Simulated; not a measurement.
# Cd2S2Fe2O2, PBE: a self-consistent calculation at fixed positions

Program: an electronic-structure code (development build), plane waves with its own PAW datasets. The cell is a known structure type with other elements put in, then strained and with its atoms displaced. It was generated, and needn't be a real material.

## Input

Lengths are in Å, energies in eV and positions fractional. Keys for the starting density, mixing and convergence are left out.

```yaml
crystal:
  lattice:
    - [4.041395, 0.008301, -0.0336]
    - [0.008301, 4.159129, 0.020494]
    - [-0.076002, 0.046358, 9.212793]
  atoms:
    - { symbol: Cd, position: [0.743385, 0.268307, 0.517101] }
    - { symbol: Cd, position: [0.18924, 0.722155, 0.496] }
    - { symbol: S, position: [0.26978, 0.212608, 0.337347] }
    - { symbol: S, position: [0.755152, 0.771338, 0.626422] }
    - { symbol: Fe, position: [0.224975, 0.720215, 0.973025], spin: 4, spin_axis: [0.13188, 0.13678, 0.98178] }
    - { symbol: Fe, position: [0.754354, 0.192001, 0.005644], spin: 4, spin_axis: [0.04275, 0.80789, -0.58778] }
    - { symbol: O, position: [0.227484, 0.208537, 0.918363] }
    - { symbol: O, position: [0.737278, 0.742495, 0.079763] }
kpoints:
  mp_grid: { grid: [5, 4, 2], shift: [0.0, 0.0, 0.0] }
magnetization:
  noncollinear: true
  spin_orbit: false
scf:
  occupations: { method: fermi_dirac }
hamiltonian:
  pseudopotentials: { kind: paw }
  xc: pbe
basis:
  ecutwfc: 420
```

## Result

- Free energy: -28405.1454 eV per cell, -3550.6432 eV per atom (its zero depends on the PAW datasets)
- Energy extrapolated to zero smearing: -28405.0752 eV per cell
- Valence electrons: 96
- k-points at the start of the run: 22
- Spin: spinor wavefunctions
- Total spin moment of the cell: about (1.3, 7.4, 2.8) μB

Electrons near each atom are the smooth valence density's integral over a sphere (radii in Å: Cd 1.40, S 1.32, Fe 1.40, O 0.95). The spheres may overlap, only waves up to 11 Å⁻¹ are summed, and the values aren't ionic charges. The spin moments are the program's own, under a smooth weight round each atom that overlaps its neighbours', so an atom can show some of a neighbour's spin and they needn't add up to the total.

| Atom | Electrons | Spin moment (x, y, z), μB |
|---|---|---|
| Cd 1 | 19.12 | 0.00, 0.00, 0.00 |
| Cd 2 | 19.17 | 0.00, 0.00, 0.00 |
| S 3 | 5.31 | 0.00, 0.01, 0.00 |
| S 4 | 5.78 | 0.00, 0.00, 0.00 |
| Fe 5 | 15.07 | 0.56, 3.13, 1.19 |
| Fe 6 | 15.18 | 0.57, 3.17, 1.18 |
| O 7 | 5.56 | 0.09, 0.52, 0.19 |
| O 8 | 5.52 | 0.10, 0.54, 0.20 |

Long-wave Fourier components of the smooth valence density, as its integral over the cell times exp(-iG·r), in electrons:

| h k l | d, Å | Re | Im |
|---|---|---|---|
| 0 0 1 | 9.211 | -4.03 | 2.81 |
| 0 0 2 | 4.606 | 62.4 | 0.50 |
| 0 1 0 | 4.159 | 0.20 | 0.77 |
| 1 0 0 | 4.041 | 7.58 | 1.36 |
| 0 1 1 | 3.805 | 5.52 | -0.25 |
| 0 1 -1 | 3.776 | 7.94 | 0.29 |
| 1 0 -1 | 3.723 | -2.20 | -2.39 |
| 1 0 1 | 3.678 | -2.39 | -0.14 |
| 0 1 2 | 3.102 | 3.23 | 2.13 |
| 0 1 -2 | 3.071 | -6.38 | 0.79 |
| 0 0 3 | 3.071 | -0.11 | 9.36 |
| 1 0 -2 | 3.063 | -14.1 | 1.31 |
| 1 0 2 | 3.013 | 27.4 | 4.03 |
| 1 1 0 | 2.904 | 31.7 | 11.3 |

This state isn't known to be the ground state.
